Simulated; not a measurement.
# Na4S6, a composed functional: a self-consistent calculation at fixed positions

Program: an electronic-structure code (development build), plane waves with its own PAW datasets. The cell is a known structure type with other elements put in, then strained and with its atoms displaced. It was generated, and needn't be a real material.

## Input

Lengths are in Å, energies in eV and positions fractional. Keys for the starting density, mixing and convergence are left out.

```yaml
crystal:
  lattice:
    - [3.186903, 4.410879, -0.027815]
    - [3.279385, -4.477791, 0.044531]
    - [-0.016972, 0.05315, -6.797138]
  atoms:
    - { symbol: Na, position: [0.1101, 0.887795, 0.046991] }
    - { symbol: Na, position: [0.929322, 0.090737, 0.561643] }
    - { symbol: S, position: [0.767778, 0.219256, 0.989328] }
    - { symbol: S, position: [0.23748, 0.784856, 0.504438] }
    - { symbol: S, position: [0.065572, 0.398702, 0.162065] }
    - { symbol: S, position: [0.929889, 0.599398, 0.674111] }
    - { symbol: S, position: [0.589038, 0.936146, 0.171589] }
    - { symbol: S, position: [0.403017, 0.071922, 0.644122] }
    - { symbol: Na, position: [0.589831, 0.424048, 0.320999] }
    - { symbol: Na, position: [0.435436, 0.593423, 0.821574] }
kpoints:
  mp_grid: { grid: [4, 4, 3], shift: [0.0, 0.5, 0.0] }
magnetization:
  spin_polarized: false
scf:
  occupations: { method: cold, width: 0.0957 }
  lower_state_search: "off"
hamiltonian:
  pseudopotentials: { kind: paw }
  xc: { exchange: r2scan, correlation: pbe }
basis:
  ecutwfc: 500
```

## Result

- Free energy: -11396.5521 eV per cell, -1139.6552 eV per atom (its zero depends on the PAW datasets)
- Energy extrapolated to zero smearing: -11396.5521 eV per cell
- Valence electrons: 72
- k-points at the start of the run: 24
- Spin: not polarised

Electrons near each atom are the smooth valence density's integral over a sphere (radii in Å: Na 1.40, S 1.32). The spheres may overlap, only waves up to 11 Å⁻¹ are summed, and the values aren't ionic charges.

| Atom | Electrons |
|---|---|
| Na 1 | 8.28 |
| Na 2 | 8.29 |
| S 3 | 5.75 |
| S 4 | 6.03 |
| S 5 | 5.58 |
| S 6 | 5.55 |
| S 7 | 5.58 |
| S 8 | 5.87 |
| Na 9 | 8.25 |
| Na 10 | 8.24 |

Long-wave Fourier components of the smooth valence density, as its integral over the cell times exp(-iG·r), in electrons:

| h k l | d, Å | Re | Im |
|---|---|---|---|
| 0 0 1 | 6.796 | -0.11 | 0.85 |
| 0 1 0 | 5.280 | 1.92 | 1.31 |
| 1 0 0 | 5.177 | 0.93 | -0.63 |
| 1 -1 0 | 4.443 | -3.12 | -1.47 |
| 0 1 -1 | 4.197 | 4.02 | 3.02 |
| 0 1 1 | 4.143 | -5.99 | 4.34 |
| 1 0 1 | 4.129 | 3.97 | -1.29 |
| 1 0 -1 | 4.108 | -4.39 | -3.16 |
| 1 -1 1 | 3.746 | -7.31 | 2.80 |
| 1 -1 -1 | 3.692 | 3.00 | -0.23 |
| 0 0 2 | 3.398 | 2.39 | -8.92 |
| 1 1 0 | 3.233 | 21.1 | -2.86 |
| 1 1 -1 | 2.925 | -0.21 | 0.29 |
| 1 1 1 | 2.914 | 1.08 | 1.90 |

This state isn't known to be the ground state.
